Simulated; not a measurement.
# Pd2Ga4Tm2, a composed functional: a self-consistent calculation at fixed positions

Program: an electronic-structure code (development build), plane waves with its own PAW datasets. The cell is strained, with displaced atoms. It was generated, and needn't be a real material.

## Input

Lengths are in Å, energies in eV and positions fractional. Keys for the starting density, mixing and convergence are left out.

```yaml
crystal:
  lattice:
    - [4.462661, -0.132496, -0.012724]
    - [2.383165, -5.015451, -0.056657]
    - [0.019211, -0.066267, -6.476338]
  atoms:
    - { symbol: Pd, position: [0.744198, 0.427753, 0.759335] }
    - { symbol: Pd, position: [0.25734, 0.596835, 0.257442] }
    - { symbol: Ga, position: [0.292253, 0.300867, 0.941037] }
    - { symbol: Ga, position: [0.644706, 0.674661, 0.446022] }
    - { symbol: Ga, position: [0.67477, 0.764856, 0.078565] }
    - { symbol: Ga, position: [0.35708, 0.26499, 0.530935] }
    - { symbol: Tm, position: [0.163997, 0.888171, 0.748836] }
    - { symbol: Tm, position: [0.843384, 0.239604, 0.20955] }
kpoints:
  mp_grid: { grid: [5, 4, 3], shift: [0.0, 0.5, 0.5] }
magnetization:
  spin_polarized: false
scf:
  occupations: { method: fermi_dirac }
  lower_state_search: "off"
hamiltonian:
  pseudopotentials: { kind: paw }
  xc: { exchange: { rpw86: 0.36, rpbe: 0.64 }, correlation: lda }
basis:
  ecutwfc: 420
```

## Result

- Free energy: -55468.6772 eV per cell, -6933.5846 eV per atom (its zero depends on the PAW datasets)
- Energy extrapolated to zero smearing: -55468.3156 eV per cell
- Valence electrons: 134
- k-points at the start of the run: 30
- Spin: not polarised

Electrons near each atom are the smooth valence density's integral over a sphere (radii in Å: Pd 1.40, Ga 1.40, Tm 1.40). The spheres may overlap, only waves up to 11 Å⁻¹ are summed, and the values aren't ionic charges.

| Atom | Electrons |
|---|---|
| Pd 1 | 17.63 |
| Pd 2 | 17.74 |
| Ga 3 | 12.30 |
| Ga 4 | 12.56 |
| Ga 5 | 12.27 |
| Ga 6 | 12.20 |
| Tm 7 | 21.05 |
| Tm 8 | 21.20 |

Long-wave Fourier components of the smooth valence density, as its integral over the cell times exp(-iG·r), in electrons:

| h k l | d, Å | Re | Im |
|---|---|---|---|
| 0 0 1 | 6.475 | 3.98 | -2.33 |
| 0 1 0 | 4.942 | -18.6 | -5.55 |
| 1 1 0 | 4.157 | 18.1 | -16.8 |
| 1 0 0 | 3.974 | -2.27 | -1.15 |
| 0 1 1 | 3.967 | 1.67 | 7.34 |
| 0 1 -1 | 3.891 | 4.78 | -15.3 |
| 1 1 1 | 3.519 | 9.96 | 1.72 |
| 1 1 -1 | 3.478 | -12.3 | -1.09 |
| 1 0 -1 | 3.393 | -6.49 | 2.37 |
| 1 0 1 | 3.381 | 21.7 | 5.84 |
| 0 0 2 | 3.238 | -27.1 | -4.85 |
| 0 1 2 | 2.733 | -1.59 | -8.65 |
| 1 2 0 | 2.729 | 12.6 | -1.85 |
| 0 1 -2 | 2.683 | 3.25 | 5.89 |

This state isn't known to be the ground state.
